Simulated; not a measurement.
# Cr, PBE: a self-consistent calculation at fixed positions

Program: an electronic-structure code (development build), plane waves with its own PAW datasets. The system is an isolated atom, molecule or cluster in a periodic box.

## Input

Lengths are in Å, energies in eV and positions fractional. Keys for the starting density, mixing and convergence are left out.

```yaml
crystal:
  lattice:
    - [11.629064, 0.0, 0.0]
    - [0.0, 9.693197, 0.0]
    - [0.0, 0.0, 8.715533]
  atoms:
    - { symbol: Cr, position: [0.112179, 0.657597, 0.258027] }
kpoints:
  mp_grid: { grid: [1, 1, 1], shift: [0.0, 0.0, 0.0] }
magnetization:
  spin_polarized: false
scf:
  occupations: { method: cold, width: 0.1977 }
  lower_state_search: "off"
hamiltonian:
  pseudopotentials: { kind: paw }
  xc: pbe
basis:
  ecutwfc: 420
```

## Result

- Free energy: -3368.8990 eV per cell, -3368.8990 eV per atom (its zero depends on the PAW datasets)
- Energy extrapolated to zero smearing: -3368.7766 eV per cell
- Valence electrons: 14
- k-points at the start of the run: 1
- Spin: not polarised

Electrons near each atom are the smooth valence density's integral over a sphere (radii in Å: Cr 1.40). The spheres may overlap, only waves up to 11 Å⁻¹ are summed, and the values aren't ionic charges.

| Atom | Electrons |
|---|---|
| Cr 1 | 12.56 |

Long-wave Fourier components of the smooth valence density, as its integral over the cell times exp(-iG·r), in electrons:

| h k l | d, Å | Re | Im |
|---|---|---|---|
| 1 0 0 | 11.629 | 10.3 | -8.74 |
| 0 1 0 | 9.693 | -7.28 | 11.1 |
| 0 0 1 | 8.716 | -0.66 | -13.1 |
| 1 1 0 | 7.446 | 1.59 | 12.7 |
| 1 -1 0 | 7.446 | -12.3 | -3.61 |
| 1 0 1 | 6.974 | -8.69 | -9.22 |
| 1 0 -1 | 6.974 | 7.71 | 10.1 |
| 0 1 1 | 6.481 | 10.8 | 6.32 |
| 0 1 -1 | 6.481 | -10.1 | -7.37 |
| 2 0 0 | 5.814 | 1.96 | -12.1 |
| 1 1 1 | 5.661 | 11.9 | -2.11 |
| 1 1 -1 | 5.661 | -12.1 | 0.89 |
| 1 -1 1 | 5.661 | -2.82 | 11.8 |
| 1 -1 -1 | 5.661 | 3.99 | -11.4 |

This state isn't known to be the ground state.
